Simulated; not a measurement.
# Na4HgP2, r2SCAN: a self-consistent calculation at fixed positions

Program: an electronic-structure code (development build), plane waves with its own PAW datasets. The cell is a slab in vacuum. It was generated, and needn't be a real material.

## Input

Lengths are in Å, energies in eV and positions fractional. Keys for the starting density, mixing and convergence are left out.

```yaml
crystal:
  lattice:
    - [5.066411, 0.0, 0.0]
    - [-2.502473, 8.797857, 0.0]
    - [0.0, 0.0, 12.153066]
  atoms:
    - { symbol: Na, position: [0.537415, 0.572155, 0.255786] }
    - { symbol: Na, position: [0.924412, 0.358, 0.106962] }
    - { symbol: Hg, position: [0.223461, 0.960469, 0.177669] }
    - { symbol: P, position: [0.370427, 0.23327, 0.211411] }
    - { symbol: P, position: [0.082702, 0.682358, 0.143338] }
    - { symbol: Na, position: [0.807753, 0.128759, 0.32196] }
    - { symbol: Na, position: [0.643158, 0.778392, 0.032202] }
kpoints:
  mp_grid: { grid: [4, 2, 1], shift: [0.0, 0.5, 0.0] }
magnetization:
  spin_polarized: false
scf:
  occupations: { method: fermi_dirac, width: 0.0265 }
  lower_state_search: "off"
hamiltonian:
  pseudopotentials: { kind: paw }
  xc: r2scan
basis:
  ecutwfc: 500
```

## Result

- Free energy: -21302.0235 eV per cell, -3043.1462 eV per atom (its zero depends on the PAW datasets)
- Energy extrapolated to zero smearing: -21302.0235 eV per cell
- Valence electrons: 66
- k-points at the start of the run: 4
- Spin: not polarised

Electrons near each atom are the smooth valence density's integral over a sphere (radii in Å: Na 1.40, Hg 1.40, P 1.39). The spheres may overlap, only waves up to 11 Å⁻¹ are summed, and the values aren't ionic charges.

| Atom | Electrons |
|---|---|
| Na 1 | 8.18 |
| Na 2 | 8.19 |
| Hg 3 | 18.66 |
| P 4 | 4.34 |
| P 5 | 4.33 |
| Na 6 | 8.17 |
| Na 7 | 8.18 |

Long-wave Fourier components of the smooth valence density, as its integral over the cell times exp(-iG·r), in electrons:

| h k l | d, Å | Re | Im |
|---|---|---|---|
| 0 0 1 | 12.153 | 24.0 | -49.8 |
| 0 1 0 | 8.798 | 11.1 | 3.51 |
| 0 1 1 | 7.127 | 0.63 | -0.78 |
| 0 1 -1 | 7.127 | 3.11 | 18.5 |
| 0 0 2 | 6.077 | -19.4 | -24.2 |
| 0 1 2 | 5.000 | 0.06 | 2.30 |
| 0 1 -2 | 5.000 | -12.3 | 9.29 |
| 1 0 0 | 4.873 | 0.77 | -2.52 |
| 1 -1 0 | 4.864 | 0.26 | -4.16 |
| 1 0 1 | 4.523 | -4.28 | -3.98 |
| 1 0 -1 | 4.523 | 8.67 | -2.47 |
| 1 -1 1 | 4.516 | -8.73 | -3.90 |
| 1 -1 -1 | 4.516 | 6.49 | -4.00 |
| 0 2 0 | 4.399 | 3.83 | 0.72 |

This state isn't known to be the ground state.
